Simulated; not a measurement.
# Ag5Se4SiRb2, r2SCAN: a self-consistent calculation at fixed positions

Program: an electronic-structure code (development build), plane waves with its own PAW datasets. The cell is a crystal's, with a point defect. It was generated, and needn't be a real material.

## Input

Lengths are in Å, energies in eV and positions fractional. Keys for the starting density, mixing and convergence are left out.

```yaml
crystal:
  lattice:
    - [-0.022511, 4.405192, -0.017167]
    - [8.281423, -2.24513, -0.110755]
    - [3.681441, 0.01319, -8.196572]
  atoms:
    - { symbol: Ag, position: [0.058951, 0.10547, 0.607351] }
    - { symbol: Ag, position: [0.949214, 0.886082, 0.387687] }
    - { symbol: Se, position: [0.500373, 0.038996, 0.776122] }
    - { symbol: Se, position: [0.490594, 0.956147, 0.207262] }
    - { symbol: Si, position: [0.649622, 0.189704, 0.327954] }
    - { symbol: Ag, position: [0.410332, 0.799444, 0.653402] }
    - { symbol: Ag, position: [0.663268, 0.373512, 0.581937] }
    - { symbol: Ag, position: [0.289319, 0.626885, 0.429349] }
    - { symbol: Se, position: [0.169719, 0.393644, 0.303921] }
    - { symbol: Se, position: [0.773568, 0.595842, 0.681494] }
    - { symbol: Rb, position: [0.116818, 0.2727, 0.948162] }
    - { symbol: Rb, position: [0.950634, 0.757158, 0.029308] }
kpoints:
  mp_grid: { grid: [4, 3, 3], shift: [0.0, 0.5, 0.0] }
magnetization:
  spin_polarized: false
scf:
  occupations: { method: fermi_dirac }
  lower_state_search: "off"
hamiltonian:
  pseudopotentials: { kind: paw }
  xc: r2scan
total_charge: -1
basis:
  ecutwfc: 500
```

## Result

- Free energy: -67120.3155 eV per cell, -5593.3596 eV per atom (its zero depends on the PAW datasets)
- Energy extrapolated to zero smearing: -67120.2564 eV per cell
- Valence electrons: 182
- k-points at the start of the run: 19
- Spin: not polarised

Electrons near each atom are the smooth valence density's integral over a sphere (radii in Å: Ag 1.40, Se 1.40, Si 1.40, Rb 1.40). The spheres may overlap, only waves up to 11 Å⁻¹ are summed, and the values aren't ionic charges.

| Atom | Electrons |
|---|---|
| Ag 1 | 18.11 |
| Ag 2 | 18.10 |
| Se 3 | 15.23 |
| Se 4 | 15.17 |
| Si 5 | 3.07 |
| Ag 6 | 18.07 |
| Ag 7 | 18.19 |
| Ag 8 | 18.11 |
| Se 9 | 15.11 |
| Se 10 | 15.21 |
| Rb 11 | 7.49 |
| Rb 12 | 7.50 |

Long-wave Fourier components of the smooth valence density, as its integral over the cell times exp(-iG·r), in electrons:

| h k l | d, Å | Re | Im |
|---|---|---|---|
| 0 0 1 | 8.142 | -60.7 | 13.3 |
| 0 1 0 | 7.495 | 13.3 | 14.2 |
| 0 1 1 | 7.250 | 16.1 | -5.97 |
| 0 1 -1 | 4.625 | 6.80 | -10.5 |
| 0 1 2 | 4.454 | -20.7 | -5.35 |
| 1 -1 0 | 4.241 | -9.17 | 6.11 |
| 1 0 0 | 4.212 | -5.19 | -10.3 |
| 0 2 1 | 4.132 | 26.2 | -6.61 |
| 0 0 2 | 4.071 | -15.3 | -16.3 |
| 1 0 1 | 3.950 | -22.4 | -13.2 |
| 1 -1 -1 | 3.946 | -30.7 | -0.37 |
| 0 2 0 | 3.747 | 10.5 | 10.6 |
| 0 2 2 | 3.625 | -34.3 | -1.12 |
| 1 -1 1 | 3.600 | 14.9 | -5.68 |

This state isn't known to be the ground state.
